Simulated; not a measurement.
# CrLiO2, PBE0: a self-consistent calculation at fixed positions

Program: an electronic-structure code (development build), plane waves with its own PAW datasets. The cell is a known structure type with other elements put in, at an estimated volume. It was generated, and needn't be a real material.

## Input

Lengths are in Å, energies in eV and positions fractional. Keys for the starting density, mixing and convergence are left out.

```yaml
crystal:
  lattice:
    - [2.988606, 0.0, 0.0]
    - [-1.494303, 0.862737, 4.717118]
    - [1.494303, -2.588212, 0.0]
  atoms:
    - { symbol: Cr, position: [0.0, 0.0, 0.0], spin: 3.0 }
    - { symbol: Li, position: [0.5, 0.5, 0.5] }
    - { symbol: O, position: [0.25, 0.75, 0.25] }
    - { symbol: O, position: [0.75, 0.25, 0.75] }
kpoints:
  mp_grid: { grid: [4, 2, 4], shift: [0, 0, 0] }
magnetization:
  spin_polarized: true
scf:
  occupations: { method: fermi_dirac }
hamiltonian:
  pseudopotentials: { kind: paw }
  xc: pbe0
basis:
  ecutwfc: 420
```

## Result

The hybrid ran on the mesh above. Its free energy and density were then corrected to a 7×4×7 mesh, by adding the change that a PBE run showed between the two meshes.

- Free energy: -4720.0927 eV per cell, -1180.0232 eV per atom (its zero depends on the PAW datasets)
- Valence electrons: 29
- k-points at the start of the run: 14
- Spin: collinear
- Total spin moment of the cell: about 3.0 μB

Electrons near each atom are the smooth valence density's integral over a sphere (radii in Å: Cr 1.40, Li 1.40, O 0.95). The spheres may overlap, only waves up to 11 Å⁻¹ are summed, and the values aren't ionic charges. The spin moments are the program's own, from other spheres that don't overlap.

| Atom | Electrons | Spin moment, μB |
|---|---|---|
| Cr 1 | 13.52 | 2.58 |
| Li 2 | 3.48 | 0.00 |
| O 3 | 5.72 | 0.00 |
| O 4 | 5.72 | 0.00 |

Long-wave Fourier components of the smooth valence density, as its integral over the cell times exp(-iG·r), in electrons:

| h k l | d, Å | Re | Im |
|---|---|---|---|
| 0 1 0 | 4.717 | 9.09 | 0.00 |
| 1 0 0 | 2.546 | 6.52 | 0.00 |
| 1 -1 1 | 2.546 | 6.52 | 0.00 |
| 0 0 1 | 2.546 | 6.52 | 0.00 |
| 1 -1 0 | 2.431 | 1.96 | 0.00 |
| 1 0 1 | 2.431 | 1.96 | 0.00 |
| 0 1 -1 | 2.431 | 1.96 | 0.00 |
| 0 2 0 | 2.359 | 2.03 | 0.00 |
| 1 -2 1 | 2.089 | 14.9 | 0.00 |
| 0 1 1 | 2.089 | 14.9 | 0.00 |
| 1 1 0 | 2.089 | 14.9 | 0.00 |
| 1 1 1 | 1.910 | 4.83 | 0.00 |
| 1 -2 0 | 1.910 | 4.83 | 0.00 |
| 0 2 -1 | 1.910 | 4.83 | 0.00 |

This state isn't known to be the ground state. A hybrid can settle in a wrong state on a partly filled d or f shell, so these values are doubtful.
